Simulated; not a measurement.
# Zr4As8, a composed functional: a self-consistent calculation at fixed positions

Program: an electronic-structure code (development build), plane waves with its own PAW datasets. The cell is strained, with displaced atoms. It was generated, and needn't be a real material.

## Input

Lengths are in Å, energies in eV and positions fractional. Keys for the starting density, mixing and convergence are left out.

```yaml
crystal:
  lattice:
    - [9.306299, -0.194982, 0.064415]
    - [-0.146901, 6.523934, -0.215825]
    - [0.026324, -0.117068, 3.840911]
  atoms:
    - { symbol: Zr, position: [0.836544, 0.218921, 0.235222] }
    - { symbol: Zr, position: [0.190116, 0.770681, 0.751936] }
    - { symbol: Zr, position: [0.355073, 0.277095, 0.765221] }
    - { symbol: Zr, position: [0.663093, 0.741195, 0.298659] }
    - { symbol: As, position: [0.147774, 0.094275, 0.268274] }
    - { symbol: As, position: [0.848982, 0.940727, 0.764764] }
    - { symbol: As, position: [0.681531, 0.414127, 0.766203] }
    - { symbol: As, position: [0.341103, 0.561668, 0.256987] }
    - { symbol: As, position: [0.523215, 0.09919, 0.203772] }
    - { symbol: As, position: [0.479776, 0.892609, 0.698348] }
    - { symbol: As, position: [0.017155, 0.376522, 0.737681] }
    - { symbol: As, position: [0.977857, 0.591122, 0.237867] }
kpoints:
  mp_grid: { grid: [2, 3, 5], shift: [0.5, 0.0, 0.5] }
magnetization:
  spin_polarized: false
scf:
  occupations: { method: methfessel_paxton, width: 0.1574 }
  lower_state_search: "off"
hamiltonian:
  pseudopotentials: { kind: paw }
  xc: { exchange: pbe, correlation: lda }
basis:
  ecutwfc: 420
```

## Result

- Free energy: -56062.5806 eV per cell, -4671.8817 eV per atom (its zero depends on the PAW datasets)
- Energy extrapolated to zero smearing: -56062.5807 eV per cell
- Valence electrons: 168
- k-points at the start of the run: 15
- Spin: not polarised

Electrons near each atom are the smooth valence density's integral over a sphere (radii in Å: Zr 1.40, As 1.40). The spheres may overlap, only waves up to 11 Å⁻¹ are summed, and the values aren't ionic charges.

| Atom | Electrons |
|---|---|
| Zr 1 | 10.26 |
| Zr 2 | 9.98 |
| Zr 3 | 10.10 |
| Zr 4 | 10.09 |
| As 5 | 14.13 |
| As 6 | 14.29 |
| As 7 | 14.21 |
| As 8 | 14.32 |
| As 9 | 14.45 |
| As 10 | 14.56 |
| As 11 | 14.38 |
| As 12 | 14.32 |

Long-wave Fourier components of the smooth valence density, as its integral over the cell times exp(-iG·r), in electrons:

| h k l | d, Å | Re | Im |
|---|---|---|---|
| 1 0 0 | 9.299 | 0.51 | 1.77 |
| 0 1 0 | 6.510 | 1.23 | -5.88 |
| 1 -1 0 | 5.444 | -15.1 | 6.84 |
| 1 1 0 | 5.229 | -11.1 | -2.44 |
| 2 0 0 | 4.649 | 10.7 | 4.56 |
| 2 -1 0 | 3.863 | 4.56 | -0.38 |
| 0 0 1 | 3.835 | -0.74 | 0.15 |
| 2 1 0 | 3.709 | 3.39 | -5.10 |
| 1 0 1 | 3.560 | -6.89 | 2.02 |
| 1 0 -1 | 3.531 | 9.05 | 3.10 |
| 0 1 -1 | 3.399 | -1.12 | -7.62 |
| 0 2 0 | 3.255 | 10.0 | 1.19 |
| 1 -1 1 | 3.227 | -2.05 | -8.77 |
| 0 1 1 | 3.217 | -0.37 | -4.01 |

This state isn't known to be the ground state.
